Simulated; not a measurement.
# LuSi2Ru2, r2SCAN0: a self-consistent calculation at fixed positions

Program: an electronic-structure code (development build), plane waves with its own PAW datasets. The cell matches entry 1538190 of the Crystallography Open Database, at 1.031 times its volume per atom.

## Input

Lengths are in Å, energies in eV and positions fractional. Keys for the starting density, mixing and convergence are left out.

```yaml
crystal:
  lattice:
    - [0.0, 4.177531, 0.0]
    - [4.177531, 0.0, 0.0]
    - [2.088765, 2.088765, -4.756074]
  atoms:
    - { symbol: Lu, position: [0.0, 0.0, 0.0] }
    - { symbol: Si, position: [0.378, 0.378, 0.244] }
    - { symbol: Si, position: [0.622, 0.622, 0.756] }
    - { symbol: Ru, position: [0.75, 0.25, 0.5] }
    - { symbol: Ru, position: [0.25, 0.75, 0.5] }
kpoints:
  mp_grid: { grid: [3, 3, 2], shift: [0, 0, 0] }
magnetization:
  spin_polarized: false
scf:
  occupations: { method: cold, width: 0.0643 }
hamiltonian:
  pseudopotentials: { kind: paw }
  xc: r2scan0
basis:
  ecutwfc: 500
```

## Result

The hybrid ran on the mesh above. Its free energy and density were then corrected to a 5×5×4 mesh, by adding the change that an r2SCAN run showed between the two meshes.

- Free energy: -27799.9515 eV per cell, -5559.9903 eV per atom (its zero depends on the PAW datasets)
- Valence electrons: 65
- k-points at the start of the run: 8
- Spin: not polarised

Electrons near each atom are the smooth valence density's integral over a sphere (radii in Å: Lu 1.40, Si 1.40, Ru 1.40). The spheres may overlap, only waves up to 11 Å⁻¹ are summed, and the values aren't ionic charges.

| Atom | Electrons |
|---|---|
| Lu 1 | 22.73 |
| Si 2 | 3.94 |
| Si 3 | 3.94 |
| Ru 4 | 15.44 |
| Ru 5 | 15.44 |

Long-wave Fourier components of the smooth valence density, as its integral over the cell times exp(-iG·r), in electrons:

| h k l | d, Å | Re | Im |
|---|---|---|---|
| 0 0 1 | 4.756 | -4.96 | 0.00 |
| 0 1 0 | 3.825 | 16.7 | 0.00 |
| 1 0 0 | 3.825 | 16.7 | 0.00 |
| 0 1 1 | 3.825 | 16.7 | 0.00 |
| 1 0 1 | 3.825 | 16.7 | 0.00 |
| 1 1 1 | 2.954 | -0.06 | 0.00 |
| 1 -1 0 | 2.954 | -0.07 | 0.00 |
| 0 1 -1 | 2.526 | 16.1 | 0.00 |
| 1 0 -1 | 2.526 | 16.1 | 0.00 |
| 0 1 2 | 2.526 | 16.1 | 0.00 |
| 1 0 2 | 2.526 | 16.1 | 0.00 |
| 1 1 0 | 2.509 | 31.3 | 0.00 |
| 1 1 2 | 2.509 | 31.3 | 0.00 |
| 1 -1 1 | 2.509 | 31.2 | 0.00 |

This state isn't known to be the ground state.
